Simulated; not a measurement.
# P2ZrH8Ni4Sm2, PBE: a self-consistent calculation at fixed positions

Program: an electronic-structure code (development build), plane waves with its own PAW datasets. The cell is a stack of two films. It was generated, and needn't be a real material.

## Input

Lengths are in Å, energies in eV and positions fractional. Keys for the starting density, mixing and convergence are left out.

```yaml
crystal:
  lattice:
    - [5.221139, -0.000214, -0.000496]
    - [-2.610754, 4.514527, -0.001137]
    - [-0.000977, -0.00315, 10.280805]
  atoms:
    - { symbol: P, position: [0.755625, 0.330647, 0.223167] }
    - { symbol: P, position: [0.103956, 0.973448, 0.444233] }
    - { symbol: Zr, position: [0.477256, 0.719333, 0.057204] }
    - { symbol: H, position: [0.769174, 0.318327, 0.363003] }
    - { symbol: H, position: [0.116646, 0.982874, 0.308882] }
    - { symbol: H, position: [0.626626, 0.473223, 0.186681] }
    - { symbol: H, position: [0.640518, 0.989122, 0.176311] }
    - { symbol: H, position: [0.064349, 0.467693, 0.180967] }
    - { symbol: H, position: [0.263107, 0.822237, 0.495148] }
    - { symbol: H, position: [0.263109, 0.280881, 0.503776] }
    - { symbol: H, position: [0.78897, 0.835053, 0.493646] }
    - { symbol: Ni, position: [0.700278, 0.488986, 0.91815] }
    - { symbol: Ni, position: [0.229964, 0.975207, 0.933444] }
    - { symbol: Ni, position: [0.566072, 0.146335, 0.742599] }
    - { symbol: Ni, position: [0.722063, 0.999088, 0.924453] }
    - { symbol: Sm, position: [0.911471, 0.839662, 0.675348] }
    - { symbol: Sm, position: [0.225559, 0.488589, 0.766093] }
kpoints:
  mp_grid: { grid: [4, 4, 2], shift: [0.0, 0.5, 0.0] }
magnetization:
  spin_polarized: false
scf:
  occupations: { method: fermi_dirac }
  lower_state_search: "off"
hamiltonian:
  pseudopotentials: { kind: paw }
  xc: pbe
basis:
  ecutwfc: 420
```

## Result

- Free energy: -45653.3453 eV per cell, -2685.4909 eV per atom (its zero depends on the PAW datasets)
- Energy extrapolated to zero smearing: -45652.5810 eV per cell
- Valence electrons: 134
- k-points at the start of the run: 16
- Spin: not polarised

Electrons near each atom are the smooth valence density's integral over a sphere (radii in Å: P 1.39, Zr 1.40, H 0.66, Ni 1.38, Sm 1.40). The spheres may overlap, only waves up to 11 Å⁻¹ are summed, and the values aren't ionic charges.

| Atom | Electrons |
|---|---|
| P 1 | 5.21 |
| P 2 | 5.28 |
| Zr 3 | 10.89 |
| H 4 | 0.71 |
| H 5 | 0.74 |
| H 6 | 0.85 |
| H 7 | 0.76 |
| H 8 | 0.72 |
| H 9 | 0.66 |
| H 10 | 0.65 |
| H 11 | 0.73 |
| Ni 12 | 17.68 |
| Ni 13 | 17.55 |
| Ni 14 | 17.62 |
| Ni 15 | 18.46 |
| Sm 16 | 14.01 |
| Sm 17 | 13.86 |

Long-wave Fourier components of the smooth valence density, as its integral over the cell times exp(-iG·r), in electrons:

| h k l | d, Å | Re | Im |
|---|---|---|---|
| 0 0 1 | 10.281 | 45.2 | 55.4 |
| 0 0 2 | 5.140 | -0.66 | 24.6 |
| 1 -1 0 | 4.520 | -3.81 | -12.2 |
| 1 0 0 | 4.520 | -13.8 | 16.4 |
| 0 1 0 | 4.514 | 20.1 | 4.00 |
| 1 0 -1 | 4.138 | -12.5 | 15.1 |
| 1 -1 1 | 4.138 | 1.70 | -2.67 |
| 1 -1 -1 | 4.138 | -14.1 | 2.48 |
| 1 0 1 | 4.137 | -23.8 | 4.93 |
| 0 1 -1 | 4.134 | 0.76 | -6.51 |
| 0 1 1 | 4.133 | 8.75 | 14.1 |
| 0 0 3 | 3.427 | 13.9 | 11.7 |
| 1 0 -2 | 3.395 | 5.09 | 5.10 |
| 1 -1 2 | 3.395 | 23.5 | -7.36 |

This state isn't known to be the ground state.
